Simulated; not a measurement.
# Tb4Se8Ir4, PBE: a self-consistent calculation at fixed positions

Program: an electronic-structure code (development build), plane waves with its own PAW datasets. The cell is a known structure type with other elements put in, then strained and with its atoms displaced. It was generated, and needn't be a real material.

## Input

Lengths are in Å, energies in eV and positions fractional. Keys for the starting density, mixing and convergence are left out.

```yaml
crystal:
  lattice:
    - [0.06486, -0.040154, 9.604735]
    - [4.620006, -0.019088, 0.031208]
    - [2.241628, 8.764787, -4.823146]
  atoms:
    - { symbol: Tb, position: [0.240351, 0.986405, 0.994575] }
    - { symbol: Tb, position: [0.758622, 0.967783, 0.001629] }
    - { symbol: Se, position: [0.113352, 0.405739, 0.186193] }
    - { symbol: Se, position: [0.912848, 0.598231, 0.817821] }
    - { symbol: Se, position: [0.572477, 0.439949, 0.145684] }
    - { symbol: Se, position: [0.418856, 0.578014, 0.831964] }
    - { symbol: Tb, position: [0.714062, 0.78506, 0.432751] }
    - { symbol: Tb, position: [0.276119, 0.22758, 0.568393] }
    - { symbol: Se, position: [0.612885, 0.199174, 0.589759] }
    - { symbol: Se, position: [0.040885, 0.818623, 0.397014] }
    - { symbol: Se, position: [0.35528, 0.756843, 0.412637] }
    - { symbol: Se, position: [0.940132, 0.212828, 0.584699] }
    - { symbol: Ir, position: [0.381421, 0.389244, 0.284722] }
    - { symbol: Ir, position: [0.092886, 0.654254, 0.701652] }
    - { symbol: Ir, position: [0.626345, 0.6353, 0.71321] }
    - { symbol: Ir, position: [0.923024, 0.3561, 0.29428] }
kpoints:
  mp_grid: { grid: [2, 4, 2], shift: [0.0, 0.0, 0.0] }
magnetization:
  spin_polarized: false
scf:
  occupations: { method: fermi_dirac }
  lower_state_search: "off"
hamiltonian:
  pseudopotentials: { kind: paw }
  xc: pbe
basis:
  ecutwfc: 420
```

## Result

- Free energy: -131257.1900 eV per cell, -8203.5744 eV per atom (its zero depends on the PAW datasets)
- Energy extrapolated to zero smearing: -131255.3752 eV per cell
- Valence electrons: 272
- k-points at the start of the run: 12
- Spin: not polarised

Electrons near each atom are the smooth valence density's integral over a sphere (radii in Å: Tb 1.40, Se 1.40, Ir 1.40). The spheres may overlap, only waves up to 11 Å⁻¹ are summed, and the values aren't ionic charges.

| Atom | Electrons |
|---|---|
| Tb 1 | 16.69 |
| Tb 2 | 16.69 |
| Se 3 | 15.19 |
| Se 4 | 15.06 |
| Se 5 | 14.86 |
| Se 6 | 14.91 |
| Tb 7 | 16.76 |
| Tb 8 | 16.81 |
| Se 9 | 15.03 |
| Se 10 | 15.04 |
| Se 11 | 15.04 |
| Se 12 | 14.96 |
| Ir 13 | 15.97 |
| Ir 14 | 15.79 |
| Ir 15 | 15.87 |
| Ir 16 | 15.83 |

Long-wave Fourier components of the smooth valence density, as its integral over the cell times exp(-iG·r), in electrons:

| h k l | d, Å | Re | Im |
|---|---|---|---|
| 0 0 1 | 8.754 | -35.1 | 0.17 |
| 1 0 -1 | 8.450 | 6.60 | 2.76 |
| 1 0 0 | 8.391 | 5.23 | -4.12 |
| 1 0 -2 | 5.006 | -12.6 | -1.45 |
| 1 0 1 | 4.969 | -16.6 | -1.70 |
| 2 0 -1 | 4.802 | -21.6 | -1.17 |
| 0 1 0 | 4.476 | -32.9 | 7.41 |
| 0 1 1 | 4.458 | -22.4 | 6.83 |
| 0 0 2 | 4.377 | -3.70 | -0.36 |
| 2 0 -2 | 4.225 | 0.66 | -0.33 |
| 2 0 0 | 4.196 | 0.30 | -1.32 |
| 1 1 0 | 4.185 | 0.05 | 5.00 |
| 1 -1 -1 | 4.141 | -9.32 | 0.16 |
| 1 1 -1 | 3.792 | 3.57 | 1.34 |

This state isn't known to be the ground state.
